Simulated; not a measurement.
# Ni8TlAs4, a composed functional: a self-consistent calculation at fixed positions

Program: an electronic-structure code (development build), plane waves with its own PAW datasets. The cell is a known structure type with other elements put in, at an estimated volume. It was generated, and needn't be a real material.

## Input

Lengths are in Å, energies in eV and positions fractional. Keys for the starting density, mixing and convergence are left out.

```yaml
crystal:
  lattice:
    - [0.0, 0.0, 3.871353]
    - [5.09889, -5.09889, 1.935676]
    - [5.09889, 5.09889, -1.935676]
  atoms:
    - { symbol: Ni, position: [0.3712, 0.6467, 0.3891] }
    - { symbol: Ni, position: [0.0179, 0.6109, 0.6467] }
    - { symbol: Ni, position: [0.6288, 0.3533, 0.6109] }
    - { symbol: Ni, position: [0.9821, 0.3891, 0.3533] }
    - { symbol: Ni, position: [0.672, 0.543, 0.887] }
    - { symbol: Ni, position: [0.215, 0.113, 0.543] }
    - { symbol: Ni, position: [0.328, 0.457, 0.113] }
    - { symbol: Ni, position: [0.785, 0.887, 0.457] }
    - { symbol: Tl, position: [0.0, 0.0, 0.0] }
    - { symbol: As, position: [0.4289, 0.8131, 0.6709] }
    - { symbol: As, position: [0.242, 0.3291, 0.8131] }
    - { symbol: As, position: [0.5711, 0.1869, 0.3291] }
    - { symbol: As, position: [0.758, 0.6709, 0.1869] }
kpoints:
  mp_grid: { grid: [5, 3, 3], shift: [0.0, 0.0, 0.0] }
magnetization:
  spin_polarized: false
scf:
  occupations: { method: fermi_dirac }
  lower_state_search: "off"
hamiltonian:
  pseudopotentials: { kind: paw }
  xc: { exchange: r2scan, correlation: pbe }
basis:
  ecutwfc: 500
```

## Result

- Free energy: -77672.2311 eV per cell, -5974.7870 eV per atom (its zero depends on the PAW datasets)
- Energy extrapolated to zero smearing: -77672.0682 eV per cell
- Valence electrons: 217
- k-points at the start of the run: 23
- Spin: not polarised

Electrons near each atom are the smooth valence density's integral over a sphere (radii in Å: Ni 1.38, Tl 1.40, As 1.40). The spheres may overlap, only waves up to 11 Å⁻¹ are summed, and the values aren't ionic charges.

| Atom | Electrons |
|---|---|
| Ni 1 | 17.87 |
| Ni 2 | 17.87 |
| Ni 3 | 17.87 |
| Ni 4 | 17.87 |
| Ni 5 | 17.79 |
| Ni 6 | 17.79 |
| Ni 7 | 17.79 |
| Ni 8 | 17.79 |
| Tl 9 | 11.17 |
| As 10 | 14.34 |
| As 11 | 14.34 |
| As 12 | 14.34 |
| As 13 | 14.34 |

Long-wave Fourier components of the smooth valence density, as its integral over the cell times exp(-iG·r), in electrons:

| h k l | d, Å | Re | Im |
|---|---|---|---|
| 0 0 1 | 7.211 | -44.8 | 0.00 |
| 0 1 0 | 7.211 | -44.8 | 0.00 |
| 0 1 1 | 5.099 | -16.6 | 0.00 |
| 0 1 -1 | 5.099 | -16.6 | 0.00 |
| 1 0 0 | 3.619 | -9.34 | 0.00 |
| 1 0 -1 | 3.619 | -9.34 | 0.00 |
| 1 1 0 | 3.619 | -9.34 | 0.00 |
| 1 1 -1 | 3.619 | -9.34 | 0.00 |
| 0 0 2 | 3.606 | 7.23 | 0.00 |
| 0 2 0 | 3.606 | 7.23 | 0.00 |
| 0 1 -2 | 3.225 | 19.2 | 0.00 |
| 0 2 -1 | 3.225 | 34.8 | 0.00 |
| 0 1 2 | 3.225 | 34.8 | 0.00 |
| 0 2 1 | 3.225 | 19.2 | 0.00 |

This state isn't known to be the ground state.
